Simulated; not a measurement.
# Ni2, r2SCAN +U with spin-orbit coupling: a self-consistent calculation at fixed positions

Program: an electronic-structure code (development build), plane waves with its own PAW datasets. The cell matches entry 2100649 of the Crystallography Open Database, at 1.043 times its volume per atom.

## Input

Lengths are in Å, energies in eV and positions fractional. Keys for the starting density, mixing and convergence are left out.

```yaml
crystal:
  lattice:
    - [1.784542, 1.784542, 3.569084]
    - [-1.784542, 1.784542, 0.0]
    - [1.784542, 1.784542, 0.0]
  atoms:
    - { symbol: Ni, position: [0.0, 0.0, 0.0], spin: 2, spin_axis: [0.38703, 0.04017, 0.92119] }
    - { symbol: Ni, position: [0.5, 0.5, 0.0], spin: 2, spin_axis: [0.38703, 0.04017, 0.92119] }
kpoints:
  mp_grid: { grid: [5, 7, 9], shift: [0.5, 0.5, 0.5] }
magnetization:
  noncollinear: true
  spin_orbit: true
scf:
  occupations: { method: gaussian, width: 0.2731 }
hamiltonian:
  pseudopotentials: { kind: paw_fr }
  xc: r2scan
  hubbard:
    projectors: all-electron-ortho-atomic
    sites: [{ species: Ni, l: d, u_eff: 6.89 }]
basis:
  ecutwfc: 500
```

## Result

- Free energy: -11683.7057 eV per cell, -5841.8529 eV per atom (its zero depends on the PAW datasets)
- Energy extrapolated to zero smearing: -11683.6980 eV per cell
- Valence electrons: 36
- k-points at the start of the run: 315 (the crystal's symmetry wasn't imposed)
- Spin: spinor wavefunctions
- Total spin moment of the cell: about (0.8, 0.1, 1.9) μB

Electrons near each atom are the smooth valence density's integral over a sphere (radii in Å: Ni 1.38). The spheres may overlap, only waves up to 11 Å⁻¹ are summed, and the values aren't ionic charges. The spin moments are the program's own, under a smooth weight round each atom that overlaps its neighbours', so an atom can show some of a neighbour's spin and they needn't add up to the total.

| Atom | Electrons | Spin moment (x, y, z), μB |
|---|---|---|
| Ni 1 | 17.83 | 0.38, 0.04, 0.91 |
| Ni 2 | 17.83 | 0.38, 0.04, 0.91 |

Eigenvalues of the Hubbard occupation matrices (spin and orbital together):

- Ni 1 3d: 0.04 0.94 0.96 0.97 0.97 0.98 0.98 0.98 0.98 0.99
- Ni 2 3d: 0.04 0.94 0.96 0.97 0.97 0.98 0.98 0.98 0.98 0.99

Long-wave Fourier components of the smooth valence density, as its integral over the cell times exp(-iG·r), in electrons:

| h k l | d, Å | Re | Im |
|---|---|---|---|
| 0 0 1 | 2.061 | 21.6 | 0.00 |
| 1 1 0 | 2.061 | 21.6 | 0.00 |
| 1 -1 0 | 2.061 | 21.6 | 0.00 |
| 2 0 1 | 2.061 | 21.6 | 0.00 |
| 1 1 1 | 1.784 | 19.0 | 0.00 |
| 1 -1 1 | 1.784 | 19.0 | 0.00 |
| 2 0 0 | 1.784 | 18.9 | 0.00 |
| 0 1 1 | 1.596 | -0.27 | 0.00 |
| 0 1 -1 | 1.596 | 0.27 | 0.00 |
| 2 1 1 | 1.596 | -0.27 | 0.00 |
| 2 -1 1 | 1.596 | 0.27 | 0.00 |
| 0 2 0 | 1.262 | 12.5 | 0.00 |
| 1 1 -1 | 1.262 | 12.4 | 0.00 |
| 1 -1 -1 | 1.262 | 12.4 | 0.00 |

This state isn't known to be the ground state.
